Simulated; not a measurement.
# Pb, PBE: a self-consistent calculation at fixed positions

Program: an electronic-structure code (development build), plane waves with its own PAW datasets. The system is an isolated atom, molecule or cluster in a periodic box.

## Input

Lengths are in Å, energies in eV and positions fractional. Keys for the starting density, mixing and convergence are left out.

```yaml
crystal:
  lattice:
    - [10.440753, 0.0, 0.0]
    - [0.0, 9.989823, 0.0]
    - [0.0, 0.0, 11.657712]
  atoms:
    - { symbol: Pb, position: [0.193427, 0.576586, 0.676231] }
kpoints:
  mp_grid: { grid: [1, 1, 1], shift: [0.0, 0.0, 0.0] }
magnetization:
  spin_polarized: false
scf:
  occupations: { method: fermi_dirac }
  lower_state_search: "off"
hamiltonian:
  pseudopotentials: { kind: paw }
  xc: pbe
basis:
  ecutwfc: 420
```

## Result

- Free energy: -11903.2341 eV per cell, -11903.2341 eV per atom (its zero depends on the PAW datasets)
- Energy extrapolated to zero smearing: -11903.0431 eV per cell
- Valence electrons: 14
- k-points at the start of the run: 1
- Spin: not polarised

Electrons near each atom are the smooth valence density's integral over a sphere (radii in Å: Pb 1.40). The spheres may overlap, only waves up to 11 Å⁻¹ are summed, and the values aren't ionic charges.

| Atom | Electrons |
|---|---|
| Pb 1 | 11.84 |

Long-wave Fourier components of the smooth valence density, as its integral over the cell times exp(-iG·r), in electrons:

| h k l | d, Å | Re | Im |
|---|---|---|---|
| 0 0 1 | 11.658 | -5.93 | 11.9 |
| 1 0 0 | 10.441 | 4.56 | -12.3 |
| 0 1 0 | 9.990 | -11.5 | 6.02 |
| 1 0 1 | 7.777 | 8.50 | 9.09 |
| 1 0 -1 | 7.777 | -12.4 | 1.34 |
| 0 1 1 | 7.586 | -0.22 | -12.4 |
| 0 1 -1 | 7.586 | 10.0 | 7.25 |
| 1 1 0 | 7.218 | 1.53 | 12.1 |
| 1 -1 0 | 7.218 | -9.08 | 8.19 |
| 1 1 1 | 6.137 | -11.0 | -3.87 |
| 1 1 -1 | 6.137 | 9.70 | -6.48 |
| 1 -1 1 | 6.137 | -3.12 | -11.2 |
| 1 -1 -1 | 6.137 | 10.9 | 4.25 |
| 0 0 2 | 5.829 | -6.87 | -9.15 |

This state isn't known to be the ground state.
